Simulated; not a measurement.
# PtRhSn2Hf2, r2SCAN: a self-consistent calculation at fixed positions

Program: an electronic-structure code (development build), plane waves with its own PAW datasets. The cell is a crystal's, with a point defect. It was generated, and needn't be a real material.

## Input

Lengths are in Å, energies in eV and positions fractional. Keys for the starting density, mixing and convergence are left out.

```yaml
crystal:
  lattice:
    - [-6.34324, 3.262358, 3.126356]
    - [3.139665, -0.027822, 3.090267]
    - [3.12657, 3.186986, -0.014727]
  atoms:
    - { symbol: Pt, position: [0.258228, 0.715587, 0.788304] }
    - { symbol: Rh, position: [0.773286, 0.222711, 0.232443] }
    - { symbol: Sn, position: [0.02079, 0.005212, 0.996216] }
    - { symbol: Sn, position: [0.529536, 0.517557, 0.509335] }
    - { symbol: Hf, position: [0.126046, 0.38213, 0.396366] }
    - { symbol: Hf, position: [0.628722, 0.87895, 0.84799] }
kpoints:
  mp_grid: { grid: [3, 5, 5], shift: [0.5, 0.0, 0.5] }
magnetization:
  spin_polarized: false
scf:
  occupations: { method: fermi_dirac }
  lower_state_search: "off"
hamiltonian:
  pseudopotentials: { kind: paw }
  xc: r2scan
basis:
  ecutwfc: 500
```

## Result

- Free energy: -62495.5155 eV per cell, -10415.9192 eV per atom (its zero depends on the PAW datasets)
- Energy extrapolated to zero smearing: -62495.4603 eV per cell
- Valence electrons: 115
- k-points at the start of the run: 38
- Spin: not polarised

Electrons near each atom are the smooth valence density's integral over a sphere (radii in Å: Pt 1.40, Rh 1.40, Sn 1.40, Hf 1.40). The spheres may overlap, only waves up to 11 Å⁻¹ are summed, and the values aren't ionic charges.

| Atom | Electrons |
|---|---|
| Pt 1 | 17.11 |
| Rh 2 | 16.32 |
| Sn 3 | 12.59 |
| Sn 4 | 12.57 |
| Hf 5 | 24.30 |
| Hf 6 | 24.25 |

Long-wave Fourier components of the smooth valence density, as its integral over the cell times exp(-iG·r), in electrons:

| h k l | d, Å | Re | Im |
|---|---|---|---|
| 1 0 0 | 7.342 | 1.83 | 0.03 |
| 0 0 1 | 3.842 | 0.18 | 5.11 |
| 1 -1 -1 | 3.777 | -0.17 | -4.26 |
| 0 1 0 | 3.757 | -0.85 | 1.30 |
| 2 0 0 | 3.671 | -7.60 | -40.0 |
| 1 -1 0 | 3.654 | -5.89 | 44.5 |
| 1 0 -1 | 3.635 | -4.41 | 36.3 |
| 0 1 1 | 3.612 | -5.07 | 33.3 |
| 1 0 1 | 3.212 | 3.39 | -6.89 |
| 2 -1 -1 | 3.152 | 1.93 | -10.4 |
| 1 1 0 | 3.103 | 2.91 | 0.11 |
| 2 -1 0 | 2.935 | -1.98 | 1.63 |
| 1 1 1 | 2.883 | 6.19 | -1.90 |
| 2 0 -1 | 2.878 | -9.29 | 5.24 |

This state isn't known to be the ground state.
